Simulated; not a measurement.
# Au2Sc2Pt4, a composed functional: a self-consistent calculation at fixed positions

Program: an electronic-structure code (development build), plane waves with its own PAW datasets. The cell is a known structure type with other elements put in, at an estimated volume. It was generated, and needn't be a real material.

## Input

Lengths are in Å, energies in eV and positions fractional. Keys for the starting density, mixing and convergence are left out.

```yaml
crystal:
  lattice:
    - [1.776753, 3.077425, 0.0]
    - [-1.776753, 3.077425, 0.0]
    - [0.0, 0.0, 13.546459]
  atoms:
    - { symbol: Au, position: [0.3333, 0.3334, 0.25] }
    - { symbol: Au, position: [0.6666, 0.6667, 0.75] }
    - { symbol: Sc, position: [0.0, 0.0, 0.0] }
    - { symbol: Sc, position: [0.0, 0.0, 0.5] }
    - { symbol: Pt, position: [0.3333, 0.3334, 0.0808] }
    - { symbol: Pt, position: [0.6666, 0.6667, 0.5808] }
    - { symbol: Pt, position: [0.3333, 0.3334, 0.4192] }
    - { symbol: Pt, position: [0.6667, 0.6667, 0.9192] }
kpoints:
  mp_grid: { grid: [6, 6, 2], shift: [0.0, 0.0, 0.0] }
magnetization:
  spin_polarized: false
scf:
  occupations: { method: fermi_dirac, width: 0.0322 }
  lower_state_search: "off"
hamiltonian:
  pseudopotentials: { kind: paw }
  xc: { exchange: { slater: 0.13, rpbe: 0.87 }, correlation: pbesol }
basis:
  ecutwfc: 420
```

## Result

- Free energy: -80527.0587 eV per cell, -10065.8823 eV per atom (its zero depends on the PAW datasets)
- Energy extrapolated to zero smearing: -80527.0541 eV per cell
- Valence electrons: 132
- k-points at the start of the run: 40
- Spin: not polarised

Electrons near each atom are the smooth valence density's integral over a sphere (radii in Å: Au 1.40, Sc 1.40, Pt 1.40). The spheres may overlap, only waves up to 11 Å⁻¹ are summed, and the values aren't ionic charges.

| Atom | Electrons |
|---|---|
| Au 1 | 18.19 |
| Au 2 | 18.19 |
| Sc 3 | 11.24 |
| Sc 4 | 11.24 |
| Pt 5 | 17.57 |
| Pt 6 | 17.58 |
| Pt 7 | 17.58 |
| Pt 8 | 17.57 |

Long-wave Fourier components of the smooth valence density, as its integral over the cell times exp(-iG·r), in electrons:

| h k l | d, Å | Re | Im |
|---|---|---|---|
| 0 0 2 | 6.773 | 19.1 | 0.00 |
| 0 0 4 | 3.387 | 18.9 | 0.00 |
| 0 1 0 | 3.077 | -21.1 | 0.01 |
| 1 0 0 | 3.077 | -21.1 | -0.01 |
| 1 1 0 | 3.077 | -21.1 | 0.00 |
| 0 1 1 | 3.001 | -38.5 | 0.01 |
| 0 1 -1 | 3.001 | 38.5 | -0.01 |
| 1 0 1 | 3.001 | -38.5 | -0.01 |
| 1 0 -1 | 3.001 | 38.5 | 0.01 |
| 1 1 1 | 3.001 | 38.5 | 0.00 |
| 1 1 -1 | 3.001 | -38.5 | 0.01 |
| 0 1 2 | 2.802 | 12.3 | 0.00 |
| 0 1 -2 | 2.802 | 12.3 | 0.00 |
| 1 0 2 | 2.802 | 12.3 | 0.01 |

This state isn't known to be the ground state.
